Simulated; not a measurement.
# Sr5Cd2Sb4O2, r2SCAN: a self-consistent calculation at fixed positions

Program: an electronic-structure code (development build), plane waves with its own PAW datasets. The cell is a known structure type with other elements put in, then strained and with its atoms displaced. It was generated, and needn't be a real material.

## Input

Lengths are in Å, energies in eV and positions fractional. Keys for the starting density, mixing and convergence are left out.

```yaml
crystal:
  lattice:
    - [0.043694, 4.870054, 0.028789]
    - [8.470222, -2.358565, 0.004697]
    - [-0.337993, 2.379295, -8.987325]
  atoms:
    - { symbol: Sr, position: [0.032133, 0.355857, 0.287529] }
    - { symbol: Sr, position: [0.98922, 0.647052, 0.69668] }
    - { symbol: Sr, position: [0.306422, 0.9498, 0.348703] }
    - { symbol: Sr, position: [0.685198, 0.046188, 0.651646] }
    - { symbol: Sr, position: [0.000293, 0.995231, 0.000622] }
    - { symbol: Cd, position: [0.270514, 0.40459, 0.882668] }
    - { symbol: Cd, position: [0.738211, 0.589126, 0.117811] }
    - { symbol: Sb, position: [0.366253, 0.720245, 0.983733] }
    - { symbol: Sb, position: [0.624399, 0.272282, 0.010082] }
    - { symbol: Sb, position: [0.400741, 0.353842, 0.566429] }
    - { symbol: Sb, position: [0.616724, 0.652202, 0.430638] }
    - { symbol: O, position: [0.132161, 0.947178, 0.695271] }
    - { symbol: O, position: [0.884943, 0.062197, 0.310806] }
kpoints:
  mp_grid: { grid: [4, 2, 2], shift: [0.5, 0.0, 0.5] }
magnetization:
  spin_polarized: false
scf:
  occupations: { method: fermi_dirac }
  lower_state_search: "off"
hamiltonian:
  pseudopotentials: { kind: paw }
  xc: r2scan
basis:
  ecutwfc: 500
```

## Result

- Free energy: -61459.2542 eV per cell, -4727.6349 eV per atom (its zero depends on the PAW datasets)
- Energy extrapolated to zero smearing: -61459.2524 eV per cell
- Valence electrons: 162
- k-points at the start of the run: 8
- Spin: not polarised

Electrons near each atom are the smooth valence density's integral over a sphere (radii in Å: Sr 1.40, Cd 1.40, Sb 1.40, O 0.95). The spheres may overlap, only waves up to 11 Å⁻¹ are summed, and the values aren't ionic charges.

| Atom | Electrons |
|---|---|
| Sr 1 | 8.00 |
| Sr 2 | 8.00 |
| Sr 3 | 7.96 |
| Sr 4 | 7.97 |
| Sr 5 | 8.00 |
| Cd 6 | 18.77 |
| Cd 7 | 18.76 |
| Sb 8 | 13.23 |
| Sb 9 | 13.23 |
| Sb 10 | 13.17 |
| Sb 11 | 13.19 |
| O 12 | 5.56 |
| O 13 | 5.56 |

Long-wave Fourier components of the smooth valence density, as its integral over the cell times exp(-iG·r), in electrons:

| h k l | d, Å | Re | Im |
|---|---|---|---|
| 0 0 1 | 9.000 | 19.8 | 0.08 |
| 0 1 0 | 8.484 | -26.7 | -0.19 |
| 0 1 -1 | 6.307 | -22.2 | -1.68 |
| 0 1 1 | 6.048 | -6.50 | -0.50 |
| 1 0 0 | 4.575 | -14.8 | -0.86 |
| 1 0 1 | 4.524 | 25.9 | -2.77 |
| 1 -1 1 | 4.511 | -11.6 | -0.57 |
| 1 -1 0 | 4.510 | 25.3 | -1.92 |
| 0 0 2 | 4.500 | 24.2 | 0.33 |
| 0 2 0 | 4.242 | 6.19 | -0.01 |
| 0 1 -2 | 4.046 | -18.0 | -0.62 |
| 0 1 2 | 3.908 | -8.75 | 1.25 |
| 0 2 -1 | 3.901 | 10.4 | 0.51 |
| 0 2 1 | 3.776 | -23.8 | -0.17 |

This state isn't known to be the ground state.
